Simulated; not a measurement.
# Al4O6, a composed functional: a self-consistent calculation at fixed positions

Program: an electronic-structure code (development build), plane waves with its own PAW datasets. The cell matches entry 9007635 of the Crystallography Open Database, at 1.015 times its volume per atom.

## Input

Lengths are in Å, energies in eV and positions fractional. Keys for the starting density, mixing and convergence are left out.

```yaml
crystal:
  lattice:
    - [2.43410496, 1.40532879, 4.44543744]
    - [-2.43410496, 1.40532879, 4.44543744]
    - [0.0, -2.81065758, 4.44543744]
  atoms:
    - { symbol: Al, position: [0.3533, 0.3533, 0.3533] }
    - { symbol: Al, position: [0.1467, 0.1467, 0.1467] }
    - { symbol: Al, position: [0.6467, 0.6467, 0.6467] }
    - { symbol: Al, position: [0.8533, 0.8533, 0.8533] }
    - { symbol: O, position: [0.557, 0.943, 0.25] }
    - { symbol: O, position: [0.25, 0.557, 0.943] }
    - { symbol: O, position: [0.943, 0.25, 0.557] }
    - { symbol: O, position: [0.443, 0.057, 0.75] }
    - { symbol: O, position: [0.75, 0.443, 0.057] }
    - { symbol: O, position: [0.057, 0.75, 0.443] }
kpoints:
  mp_grid: { grid: [5, 5, 5], shift: [0.0, 0.0, 0.0] }
magnetization:
  spin_polarized: false
scf:
  occupations: { method: fermi_dirac }
  lower_state_search: "off"
hamiltonian:
  pseudopotentials: { kind: paw }
  xc: { exchange: b88, correlation: lda }
basis:
  ecutwfc: 420
```

## Result

- Free energy: -5687.2303 eV per cell, -568.7230 eV per atom (its zero depends on the PAW datasets)
- Energy extrapolated to zero smearing: -5687.2303 eV per cell
- Valence electrons: 48
- k-points at the start of the run: 19
- Spin: not polarised

Electrons near each atom are the smooth valence density's integral over a sphere (radii in Å: Al 1.40, O 0.95). The spheres may overlap, only waves up to 11 Å⁻¹ are summed, and the values aren't ionic charges.

| Atom | Electrons |
|---|---|
| Al 1 | 3.39 |
| Al 2 | 3.39 |
| Al 3 | 3.39 |
| Al 4 | 3.39 |
| O 5 | 5.90 |
| O 6 | 5.90 |
| O 7 | 5.90 |
| O 8 | 5.90 |
| O 9 | 5.90 |
| O 10 | 5.90 |

Long-wave Fourier components of the smooth valence density, as its integral over the cell times exp(-iG·r), in electrons:

| h k l | d, Å | Re | Im |
|---|---|---|---|
| 0 1 1 | 3.563 | -3.80 | 0.00 |
| 1 0 1 | 3.563 | -3.80 | 0.00 |
| 1 1 0 | 3.563 | -3.80 | 0.00 |
| 1 1 2 | 2.615 | 1.82 | 0.00 |
| 1 2 1 | 2.615 | 1.82 | 0.00 |
| 2 1 1 | 2.615 | 1.82 | 0.00 |
| 1 -1 0 | 2.434 | -10.9 | 0.00 |
| 0 1 -1 | 2.434 | -10.9 | 0.00 |
| 1 0 -1 | 2.434 | -10.9 | 0.00 |
| 2 2 2 | 2.223 | -21.3 | 0.00 |
| 0 1 2 | 2.135 | -17.2 | 0.00 |
| 1 0 2 | 2.135 | 17.2 | 0.00 |
| 0 2 1 | 2.135 | 17.2 | 0.00 |
| 2 0 1 | 2.135 | -17.2 | 0.00 |

This state isn't known to be the ground state.
